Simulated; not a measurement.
# As2Li2O6, PBE: a self-consistent calculation at fixed positions

Program: an electronic-structure code (development build), plane waves with its own PAW datasets. The cell is strained, with displaced atoms. It was generated, and needn't be a real material.

## Input

Lengths are in Å, energies in eV and positions fractional. Keys for the starting density, mixing and convergence are left out.

```yaml
crystal:
  lattice:
    - [2.427717, 4.177376, -0.010542]
    - [-2.445755, 4.187791, 0.068403]
    - [-0.071761, -2.755478, 4.723303]
  atoms:
    - { symbol: As, position: [0.342094, 0.342419, 0.021682] }
    - { symbol: As, position: [0.665591, 0.660688, 0.970608] }
    - { symbol: Li, position: [0.129701, 0.140571, 0.407214] }
    - { symbol: Li, position: [0.874481, 0.859079, 0.585237] }
    - { symbol: O, position: [0.29875, 0.542797, 0.773038] }
    - { symbol: O, position: [0.9456, 0.296861, 0.788592] }
    - { symbol: O, position: [0.549338, 0.931402, 0.790002] }
    - { symbol: O, position: [0.711969, 0.452827, 0.22511] }
    - { symbol: O, position: [0.060103, 0.70764, 0.210875] }
    - { symbol: O, position: [0.437412, 0.079235, 0.223289] }
kpoints:
  mp_grid: { grid: [5, 5, 4], shift: [0.5, 0.0, 0.5] }
magnetization:
  spin_polarized: false
scf:
  occupations: { method: fermi_dirac }
  lower_state_search: "off"
hamiltonian:
  pseudopotentials: { kind: paw }
  xc: pbe
basis:
  ecutwfc: 420
```

## Result

- Free energy: -13526.6105 eV per cell, -1352.6611 eV per atom (its zero depends on the PAW datasets)
- Energy extrapolated to zero smearing: -13526.6105 eV per cell
- Valence electrons: 72
- k-points at the start of the run: 50
- Spin: not polarised

Electrons near each atom are the smooth valence density's integral over a sphere (radii in Å: As 1.40, Li 1.40, O 0.95). The spheres may overlap, only waves up to 11 Å⁻¹ are summed, and the values aren't ionic charges.

| Atom | Electrons |
|---|---|
| As 1 | 16.14 |
| As 2 | 16.23 |
| Li 3 | 3.30 |
| Li 4 | 3.10 |
| O 5 | 5.78 |
| O 6 | 5.82 |
| O 7 | 5.87 |
| O 8 | 5.76 |
| O 9 | 5.81 |
| O 10 | 5.77 |

Long-wave Fourier components of the smooth valence density, as the integral over the cell of the density times exp(-iG·r), in electrons:

| h k l | d, Å | Re | Im |
|---|---|---|---|
| 0 0 1 | 4.740 | 26.6 | 0.35 |
| 0 1 0 | 4.082 | -13.2 | -0.30 |
| 1 0 0 | 4.007 | -11.7 | -0.24 |
| 1 1 -1 | 3.998 | -13.7 | 0.55 |
| 1 0 -1 | 3.652 | -11.9 | 0.82 |
| 1 1 0 | 3.627 | -13.6 | 0.11 |
| 0 1 -1 | 3.572 | -11.4 | 0.55 |
| 0 1 1 | 2.766 | -14.1 | -0.26 |
| 1 1 -2 | 2.691 | -15.3 | 2.12 |
| 1 0 1 | 2.686 | -13.2 | -0.24 |
| 1 -1 0 | 2.436 | 10.4 | -0.65 |
| 1 2 -1 | 2.424 | 8.54 | -1.26 |
| 2 1 -1 | 2.416 | 9.23 | -0.99 |
| 1 0 -2 | 2.379 | -2.80 | 1.40 |

This state isn't known to be the ground state.
